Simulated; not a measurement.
# Pb2Ag2Br2O2, PBE: a self-consistent calculation at fixed positions

Program: an electronic-structure code (development build), plane waves with its own PAW datasets. The cell matches entry 1509154 of the Crystallography Open Database, at 1.036 times its volume per atom.

## Input

Lengths are in Å, energies in eV and positions fractional. Keys for the starting density, mixing and convergence are left out.

```yaml
crystal:
  lattice:
    - [4.028852, 0.0, 0.0]
    - [0.0, 4.028852, 0.0]
    - [0.0, 0.0, 11.203063]
  atoms:
    - { symbol: Pb, position: [0.25, 0.25, 0.8912] }
    - { symbol: Pb, position: [0.75, 0.75, 0.1088] }
    - { symbol: Ag, position: [0.25, 0.25, 0.3447] }
    - { symbol: Ag, position: [0.75, 0.75, 0.6553] }
    - { symbol: Br, position: [0.25, 0.25, 0.596] }
    - { symbol: Br, position: [0.75, 0.75, 0.404] }
    - { symbol: O, position: [0.75, 0.25, 0.0] }
    - { symbol: O, position: [0.25, 0.75, 0.0] }
kpoints:
  mp_grid: { grid: [5, 5, 2], shift: [0.0, 0.0, 0.0] }
magnetization:
  spin_polarized: false
scf:
  occupations: { method: fermi_dirac }
  lower_state_search: "off"
hamiltonian:
  pseudopotentials: { kind: paw }
  xc: pbe
basis:
  ecutwfc: 420
```

## Result

- Free energy: -45694.5577 eV per cell, -5711.8197 eV per atom (its zero depends on the PAW datasets)
- Energy extrapolated to zero smearing: -45694.5507 eV per cell
- Valence electrons: 92
- k-points at the start of the run: 12
- Spin: not polarised

Electrons near each atom are the smooth valence density's integral over a sphere (radii in Å: Pb 1.40, Ag 1.40, Br 1.40, O 0.95). The spheres may overlap, only waves up to 11 Å⁻¹ are summed, and the values aren't ionic charges.

| Atom | Electrons |
|---|---|
| Pb 1 | 11.95 |
| Pb 2 | 11.95 |
| Ag 3 | 17.83 |
| Ag 4 | 17.83 |
| Br 5 | 6.07 |
| Br 6 | 6.07 |
| O 7 | 5.60 |
| O 8 | 5.60 |

Long-wave Fourier components of the smooth valence density, as its integral over the cell times exp(-iG·r), in electrons:

| h k l | d, Å | Re | Im |
|---|---|---|---|
| 0 0 1 | 11.203 | 0.92 | 0.00 |
| 0 0 2 | 5.601 | 7.34 | 0.00 |
| 0 1 1 | 3.791 | -7.76 | 0.00 |
| 0 1 -1 | 3.791 | 7.76 | 0.00 |
| 1 0 1 | 3.791 | -7.76 | 0.00 |
| 1 0 -1 | 3.791 | 7.76 | 0.00 |
| 0 0 3 | 3.734 | 31.7 | 0.00 |
| 0 1 2 | 3.271 | 34.7 | 0.00 |
| 0 1 -2 | 3.271 | -34.7 | 0.00 |
| 1 0 2 | 3.271 | 34.7 | 0.00 |
| 1 0 -2 | 3.271 | -34.7 | 0.00 |
| 1 1 0 | 2.849 | -34.9 | 0.00 |
| 1 -1 0 | 2.849 | 34.9 | 0.00 |
| 0 0 4 | 2.801 | -25.4 | 0.00 |

This state isn't known to be the ground state.
